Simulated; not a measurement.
# RhTl2, r2SCAN: a self-consistent calculation at fixed positions

Program: an electronic-structure code (development build), plane waves with its own PAW datasets. The cell is a known structure type with other elements put in, at an estimated volume. It was generated, and needn't be a real material.

## Input

Lengths are in Å, energies in eV and positions fractional. Keys for the starting density, mixing and convergence are left out.

```yaml
crystal:
  lattice:
    - [0.0, 3.242342, 0.0]
    - [3.242342, 0.0, 0.0]
    - [1.621171, 1.621171, -6.260459]
  atoms:
    - { symbol: Rh, position: [0.0, 0.0, 0.0] }
    - { symbol: Tl, position: [0.363, 0.363, 0.274] }
    - { symbol: Tl, position: [0.637, 0.637, 0.726] }
kpoints:
  mp_grid: { grid: [6, 6, 3], shift: [0.0, 0.0, 0.5] }
magnetization:
  spin_polarized: false
scf:
  occupations: { method: fermi_dirac }
  lower_state_search: "off"
hamiltonian:
  pseudopotentials: { kind: paw }
  xc: r2scan
basis:
  ecutwfc: 500
```

## Result

- Free energy: -29332.0463 eV per cell, -9777.3488 eV per atom (its zero depends on the PAW datasets)
- Energy extrapolated to zero smearing: -29332.0141 eV per cell
- Valence electrons: 43
- k-points at the start of the run: 34
- Spin: not polarised

Electrons near each atom are the smooth valence density's integral over a sphere (radii in Å: Rh 1.40, Tl 1.40). The spheres may overlap, only waves up to 11 Å⁻¹ are summed, and the values aren't ionic charges.

| Atom | Electrons |
|---|---|
| Rh 1 | 16.20 |
| Tl 2 | 11.35 |
| Tl 3 | 11.35 |

Long-wave Fourier components of the smooth valence density, as its integral over the cell times exp(-iG·r), in electrons:

| h k l | d, Å | Re | Im |
|---|---|---|---|
| 0 0 1 | 6.261 | 11.9 | 0.00 |
| 0 1 0 | 3.139 | 1.74 | 0.00 |
| 0 1 1 | 3.139 | 1.74 | 0.00 |
| 1 0 0 | 3.139 | 1.74 | 0.00 |
| 1 0 1 | 3.139 | 1.74 | 0.00 |
| 0 0 2 | 3.130 | -2.68 | 0.00 |
| 0 1 2 | 2.561 | 18.9 | 0.00 |
| 0 1 -1 | 2.561 | 18.9 | 0.00 |
| 1 0 2 | 2.561 | 18.9 | 0.00 |
| 1 0 -1 | 2.561 | 18.9 | 0.00 |
| 1 1 1 | 2.293 | 17.8 | 0.00 |
| 1 -1 0 | 2.293 | 17.8 | 0.00 |
| 1 1 0 | 2.153 | 6.16 | 0.00 |
| 1 1 2 | 2.153 | 6.16 | 0.00 |

This state isn't known to be the ground state.
